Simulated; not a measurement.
# Mo2Pt4, a composed functional: a self-consistent calculation at fixed positions

Program: an electronic-structure code (development build), plane waves with its own PAW datasets. The cell is strained, with displaced atoms. It was generated, and needn't be a real material.

## Input

Lengths are in Å, energies in eV and positions fractional. Keys for the starting density, mixing and convergence are left out.

```yaml
crystal:
  lattice:
    - [2.63406, -0.117185, 3.887071]
    - [1.409839, -4.251833, -1.885388]
    - [1.23262, 4.250786, -2.007578]
  atoms:
    - { symbol: Mo, position: [0.989086, 0.974914, 0.016244] }
    - { symbol: Mo, position: [0.475465, 0.469332, 0.483413] }
    - { symbol: Pt, position: [0.484837, 0.169384, 0.834085] }
    - { symbol: Pt, position: [0.021675, 0.67658, 0.350355] }
    - { symbol: Pt, position: [0.003773, 0.291365, 0.613104] }
    - { symbol: Pt, position: [0.476434, 0.849749, 0.169823] }
kpoints:
  mp_grid: { grid: [4, 5, 5], shift: [0.0, 0.5, 0.5] }
magnetization:
  spin_polarized: false
scf:
  occupations: { method: fermi_dirac }
  lower_state_search: "off"
hamiltonian:
  pseudopotentials: { kind: paw }
  xc: { exchange: { b88: 0.38, rpbe: 0.62 }, correlation: pbe }
basis:
  ecutwfc: 420
```

## Result

- Free energy: -60120.1314 eV per cell, -10020.0219 eV per atom (its zero depends on the PAW datasets)
- Energy extrapolated to zero smearing: -60120.0657 eV per cell
- Valence electrons: 100
- k-points at the start of the run: 51
- Spin: not polarised

Electrons near each atom are the smooth valence density's integral over a sphere (radii in Å: Mo 1.40, Pt 1.40). The spheres may overlap, only waves up to 11 Å⁻¹ are summed, and the values aren't ionic charges.

| Atom | Electrons |
|---|---|
| Mo 1 | 13.02 |
| Mo 2 | 12.97 |
| Pt 3 | 17.34 |
| Pt 4 | 17.38 |
| Pt 5 | 17.48 |
| Pt 6 | 17.42 |

Long-wave Fourier components of the smooth valence density, as its integral over the cell times exp(-iG·r), in electrons:

| h k l | d, Å | Re | Im |
|---|---|---|---|
| 1 0 0 | 4.358 | 0.18 | -6.52 |
| 0 1 -1 | 4.247 | -5.29 | 4.31 |
| 0 1 0 | 3.917 | 4.94 | -2.16 |
| 0 0 1 | 3.856 | -4.71 | -4.20 |
| 1 0 -1 | 3.576 | -9.24 | 3.53 |
| 1 -1 0 | 3.497 | -5.57 | -1.86 |
| 1 1 -1 | 3.124 | -0.29 | 2.50 |
| 1 -1 1 | 2.965 | 0.79 | 0.17 |
| 1 1 0 | 2.549 | -2.77 | 2.92 |
| 1 0 1 | 2.488 | -9.82 | -0.14 |
| 0 2 -1 | 2.397 | -0.25 | 3.99 |
| 0 1 -2 | 2.356 | -1.17 | 0.71 |
| 1 -1 -1 | 2.329 | -1.14 | -6.73 |
| 1 1 -2 | 2.322 | 41.9 | 1.22 |

This state isn't known to be the ground state.
